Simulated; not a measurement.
# Au4Pb2P4, PBEsol: a self-consistent calculation at fixed positions

Program: an electronic-structure code (development build), plane waves with its own PAW datasets. The cell is strained, with displaced atoms. It was generated, and needn't be a real material.

## Input

Lengths are in Å, energies in eV and positions fractional. Keys for the starting density, mixing and convergence are left out.

```yaml
crystal:
  lattice:
    - [3.252742, -0.000388, 0.001304]
    - [1.627052, -5.711767, 0.003498]
    - [-0.00452, 0.005615, -11.290727]
  atoms:
    - { symbol: Au, position: [0.270325, 0.528056, 0.751035] }
    - { symbol: Au, position: [0.871837, 0.437438, 0.251162] }
    - { symbol: Au, position: [0.976217, 0.964134, 0.022977] }
    - { symbol: Au, position: [0.033136, 0.975992, 0.50102] }
    - { symbol: Pb, position: [0.504394, 0.067463, 0.730746] }
    - { symbol: Pb, position: [0.495712, 0.931739, 0.248862] }
    - { symbol: P, position: [0.241498, 0.576199, 0.938051] }
    - { symbol: P, position: [0.864555, 0.395292, 0.441498] }
    - { symbol: P, position: [0.83367, 0.403105, 0.039231] }
    - { symbol: P, position: [0.163477, 0.615585, 0.532192] }
kpoints:
  mp_grid: { grid: [6, 3, 2], shift: [0.5, 0.0, 0.0] }
magnetization:
  spin_polarized: false
scf:
  occupations: { method: gaussian, width: 0.1271 }
  lower_state_search: "off"
hamiltonian:
  pseudopotentials: { kind: paw }
  xc: pbesol
basis:
  ecutwfc: 420
```

## Result

- Free energy: -78498.0360 eV per cell, -7849.8036 eV per atom (its zero depends on the PAW datasets)
- Energy extrapolated to zero smearing: -78498.0184 eV per cell
- Valence electrons: 124
- k-points at the start of the run: 18
- Spin: not polarised

Electrons near each atom are the smooth valence density's integral over a sphere (radii in Å: Au 1.40, Pb 1.40, P 1.39). The spheres may overlap, only waves up to 11 Å⁻¹ are summed, and the values aren't ionic charges.

| Atom | Electrons |
|---|---|
| Au 1 | 18.10 |
| Au 2 | 18.09 |
| Au 3 | 17.85 |
| Au 4 | 18.10 |
| Pb 5 | 12.00 |
| Pb 6 | 11.98 |
| P 7 | 5.24 |
| P 8 | 5.09 |
| P 9 | 4.81 |
| P 10 | 5.23 |

Long-wave Fourier components of the smooth valence density, as its integral over the cell times exp(-iG·r), in electrons:

| h k l | d, Å | Re | Im |
|---|---|---|---|
| 0 0 1 | 11.291 | -1.78 | -2.72 |
| 0 1 0 | 5.712 | 9.64 | 2.58 |
| 0 0 2 | 5.645 | -11.0 | -5.44 |
| 0 1 -1 | 5.099 | -0.28 | 4.19 |
| 0 1 1 | 5.095 | -3.60 | -2.10 |
| 0 1 -2 | 4.017 | 30.2 | 16.1 |
| 0 1 2 | 4.013 | 30.8 | -0.07 |
| 0 0 3 | 3.764 | 1.47 | -5.15 |
| 0 1 -3 | 3.144 | 2.75 | 1.82 |
| 0 1 3 | 3.141 | -0.40 | -5.24 |
| 1 1 0 | 3.129 | 9.79 | 3.79 |
| 1 0 0 | 3.128 | 18.4 | -4.43 |
| 1 1 -1 | 3.016 | 30.5 | -2.27 |
| 1 0 -1 | 3.015 | -21.9 | 15.6 |

This state isn't known to be the ground state.
